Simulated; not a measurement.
# Ag2PrIn, r2SCAN: a self-consistent calculation at fixed positions

Program: an electronic-structure code (development build), plane waves with its own PAW datasets. The cell is a known structure type with other elements put in, then strained and with its atoms displaced. It was generated, and needn't be a real material.

## Input

Lengths are in Å, energies in eV and positions fractional. Keys for the starting density, mixing and convergence are left out.

```yaml
crystal:
  lattice:
    - [0.024564, 3.519237, 3.479477]
    - [3.538801, -0.004923, 3.508964]
    - [3.54226, 3.552182, -0.008382]
  atoms:
    - { symbol: Ag, position: [0.23078, 0.212823, 0.316585] }
    - { symbol: Ag, position: [0.68252, 0.782569, 0.739175] }
    - { symbol: Pr, position: [0.01771, 0.057526, 0.970656] }
    - { symbol: In, position: [0.484537, 0.51303, 0.472376] }
kpoints:
  mp_grid: { grid: [5, 5, 5], shift: [0.5, 0.0, 0.0] }
magnetization:
  spin_polarized: false
scf:
  occupations: { method: gaussian, width: 0.1055 }
  lower_state_search: standard
hamiltonian:
  pseudopotentials: { kind: paw }
  xc: r2scan
basis:
  ecutwfc: 500
```

## Result

- Free energy: -27767.5531 eV per cell, -6941.8883 eV per atom (its zero depends on the PAW datasets)
- Energy extrapolated to zero smearing: -27767.5050 eV per cell
- Valence electrons: 64
- k-points at the start of the run: 63
- Spin: not polarised

Electrons near each atom are the smooth valence density's integral over a sphere (radii in Å: Ag 1.40, Pr 1.40, In 1.40). The spheres may overlap, only waves up to 11 Å⁻¹ are summed, and the values aren't ionic charges.

| Atom | Electrons |
|---|---|
| Ag 1 | 18.21 |
| Ag 2 | 18.20 |
| Pr 3 | 10.51 |
| In 4 | 11.51 |

Long-wave Fourier components of the smooth valence density, as its integral over the cell times exp(-iG·r), in electrons:

| h k l | d, Å | Re | Im |
|---|---|---|---|
| 0 0 1 | 4.083 | -8.71 | 1.10 |
| 0 1 0 | 4.078 | 4.48 | -1.94 |
| 1 1 1 | 4.070 | 3.48 | -3.46 |
| 1 0 0 | 4.033 | -5.97 | -3.02 |
| 1 0 1 | 3.538 | -10.7 | 0.29 |
| 0 1 1 | 3.528 | -12.4 | 4.09 |
| 1 1 0 | 3.498 | -12.2 | -10.9 |
| 1 1 2 | 2.508 | 29.8 | 0.54 |
| 0 1 -1 | 2.501 | 28.5 | -0.03 |
| 1 2 1 | 2.492 | 30.8 | 0.91 |
| 1 -1 0 | 2.488 | 29.5 | 7.25 |
| 1 0 -1 | 2.477 | 29.2 | 7.64 |
| 2 1 1 | 2.474 | 28.4 | 7.79 |
| 1 0 2 | 2.141 | 8.99 | -2.34 |

This state isn't known to be the ground state.
